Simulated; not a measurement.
# Ni2F4, r2SCANh: a self-consistent calculation at fixed positions

Program: an electronic-structure code (development build), plane waves with its own PAW datasets. The cell is a known structure type with other elements put in, at an estimated volume. It was generated, and needn't be a real material.

## Input

Lengths are in Å, energies in eV and positions fractional. Keys for the starting density, mixing and convergence are left out.

```yaml
crystal:
  lattice:
    - [3.266541, 0.0, 0.0]
    - [0.0, 4.510374, 0.0]
    - [0.53164, 0.0, 4.531914]
  atoms:
    - { symbol: Ni, position: [0.0, 0.0, 0.0], spin: 2.0 }
    - { symbol: Ni, position: [0.5, 0.5, 0.5], spin: -2.0 }
    - { symbol: F, position: [0.9607, 0.2968, 0.2951] }
    - { symbol: F, position: [0.5393, 0.7968, 0.2049] }
    - { symbol: F, position: [0.0393, 0.7032, 0.7049] }
    - { symbol: F, position: [0.4607, 0.2032, 0.7951] }
kpoints:
  mp_grid: { grid: [3, 2, 2], shift: [0, 0, 0] }
magnetization:
  spin_polarized: true
scf:
  occupations: { method: fermi_dirac }
hamiltonian:
  pseudopotentials: { kind: paw }
  xc: r2scanh
basis:
  ecutwfc: 500
```

## Result

The hybrid ran on the mesh above. Its free energy and density were then corrected to a 6×4×4 mesh, by adding the change that an r2SCAN run showed between the two meshes.

- Free energy: -14929.0955 eV per cell, -2488.1826 eV per atom (its zero depends on the PAW datasets)
- Valence electrons: 64
- k-points at the start of the run: 8
- Spin: collinear
- Total spin moment of the cell: about 0.0 μB

Electrons near each atom are the smooth valence density's integral over a sphere (radii in Å: Ni 1.38, F 0.96). The spheres may overlap, only waves up to 11 Å⁻¹ are summed, and the values aren't ionic charges. The spin moments are the program's own, from other spheres that don't overlap.

| Atom | Electrons | Spin moment, μB |
|---|---|---|
| Ni 1 | 17.78 | 1.71 |
| Ni 2 | 17.78 | -1.71 |
| F 3 | 6.80 | -0.02 |
| F 4 | 6.80 | 0.02 |
| F 5 | 6.80 | -0.02 |
| F 6 | 6.80 | 0.02 |

Long-wave Fourier components of the smooth valence density, as its integral over the cell times exp(-iG·r), in electrons:

| h k l | d, Å | Re | Im |
|---|---|---|---|
| 0 1 1 | 3.197 | 29.3 | 0.00 |
| 0 1 -1 | 3.197 | 29.3 | 0.00 |
| 1 0 1 | 2.797 | 25.2 | 0.00 |
| 1 1 0 | 2.634 | 19.4 | 0.00 |
| 1 -1 0 | 2.634 | 19.4 | 0.00 |
| 1 0 -1 | 2.504 | 14.5 | 0.00 |
| 1 1 1 | 2.377 | -18.1 | 0.00 |
| 1 -1 1 | 2.377 | 18.1 | 0.00 |
| 0 0 2 | 2.266 | 7.78 | 0.00 |
| 0 2 0 | 2.255 | 7.98 | 0.00 |
| 1 1 -1 | 2.189 | 14.5 | 0.00 |
| 1 -1 -1 | 2.189 | -14.5 | 0.00 |
| 0 1 2 | 2.025 | 8.33 | 0.00 |
| 0 1 -2 | 2.025 | -8.33 | 0.00 |

This state isn't known to be the ground state.
